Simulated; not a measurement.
# Cu2O6V2, PBE +U: a self-consistent calculation at fixed positions

Program: an electronic-structure code (development build), plane waves with its own PAW datasets. The cell matches entry 1530636 of the Crystallography Open Database, at 1.018 times its volume per atom.

## Input

Lengths are in Å, energies in eV and positions fractional. Keys for the starting density, mixing and convergence are left out.

```yaml
crystal:
  lattice:
    - [2.49764543, 1.44201554, 4.72252143]
    - [-2.49764543, 1.44201554, 4.72252143]
    - [0.0, -2.88403108, 4.72252143]
  atoms:
    - { symbol: Cu, position: [0.14183, 0.14183, 0.14183], spin: 1.0 }
    - { symbol: Cu, position: [0.85817, 0.85817, 0.85817], spin: 1.0 }
    - { symbol: O, position: [0.44695, 0.71405, 0.0685] }
    - { symbol: O, position: [0.0685, 0.44695, 0.71405] }
    - { symbol: O, position: [0.71405, 0.0685, 0.44695] }
    - { symbol: O, position: [0.55305, 0.28595, 0.9315] }
    - { symbol: O, position: [0.9315, 0.55305, 0.28595] }
    - { symbol: O, position: [0.28595, 0.9315, 0.55305] }
    - { symbol: V, position: [0.35471, 0.35471, 0.35471], spin: -2.0 }
    - { symbol: V, position: [0.64529, 0.64529, 0.64529], spin: -2.0 }
kpoints:
  mp_grid: { grid: [4, 4, 4], shift: [0.5, 0.5, 0.5] }
magnetization:
  spin_polarized: true
scf:
  occupations: { method: fermi_dirac }
hamiltonian:
  pseudopotentials: { kind: paw }
  xc: pbe
  hubbard:
    projectors: all-electron-ortho-atomic
    sites:
      - { species: Cu, l: d, u_eff: 4.34 }
      - { species: V, l: d, u_eff: 4.89 }
basis:
  ecutwfc: 420
```

## Result

- Free energy: -22469.9764 eV per cell, -2246.9976 eV per atom (its zero depends on the PAW datasets)
- Energy extrapolated to zero smearing: -22469.9409 eV per cell
- Valence electrons: 100
- k-points at the start of the run: 32 (the crystal's symmetry wasn't imposed)
- Spin: collinear
- Total spin moment of the cell: about 0.0 μB

Electrons near each atom are the smooth valence density's integral over a sphere (radii in Å: Cu 1.40, O 0.95, V 1.40). The spheres may overlap, only waves up to 11 Å⁻¹ are summed, and the values aren't ionic charges. The spin moments are the program's own, from other spheres that don't overlap.

| Atom | Electrons | Spin moment, μB |
|---|---|---|
| Cu 1 | 18.57 | 0.44 |
| Cu 2 | 18.58 | 0.42 |
| O 3 | 5.74 | 0.12 |
| O 4 | 5.73 | 0.17 |
| O 5 | 5.74 | 0.12 |
| O 6 | 5.73 | 0.18 |
| O 7 | 5.74 | 0.10 |
| O 8 | 5.73 | 0.15 |
| V 9 | 13.64 | -0.66 |
| V 10 | 13.64 | -0.65 |

Long-wave Fourier components of the smooth valence density, as its integral over the cell times exp(-iG·r), in electrons:

| h k l | d, Å | Re | Im |
|---|---|---|---|
| 1 1 1 | 4.723 | -6.73 | 0.00 |
| 0 1 0 | 4.138 | 5.73 | 0.01 |
| 1 0 0 | 4.138 | 5.74 | 0.00 |
| 0 0 1 | 4.138 | 5.72 | 0.00 |
| 0 1 1 | 3.692 | -13.8 | -0.01 |
| 1 0 1 | 3.692 | -13.8 | 0.04 |
| 1 1 0 | 3.692 | -13.8 | 0.00 |
| 1 2 1 | 2.740 | -37.0 | 0.01 |
| 2 1 1 | 2.740 | -37.1 | 0.01 |
| 1 1 2 | 2.740 | -37.0 | -0.01 |
| 1 -1 0 | 2.498 | 29.4 | -0.01 |
| 0 1 -1 | 2.498 | 29.4 | 0.00 |
| 1 0 -1 | 2.498 | 29.4 | -0.02 |
| 1 2 2 | 2.370 | -3.06 | -0.09 |

This state isn't known to be the ground state.
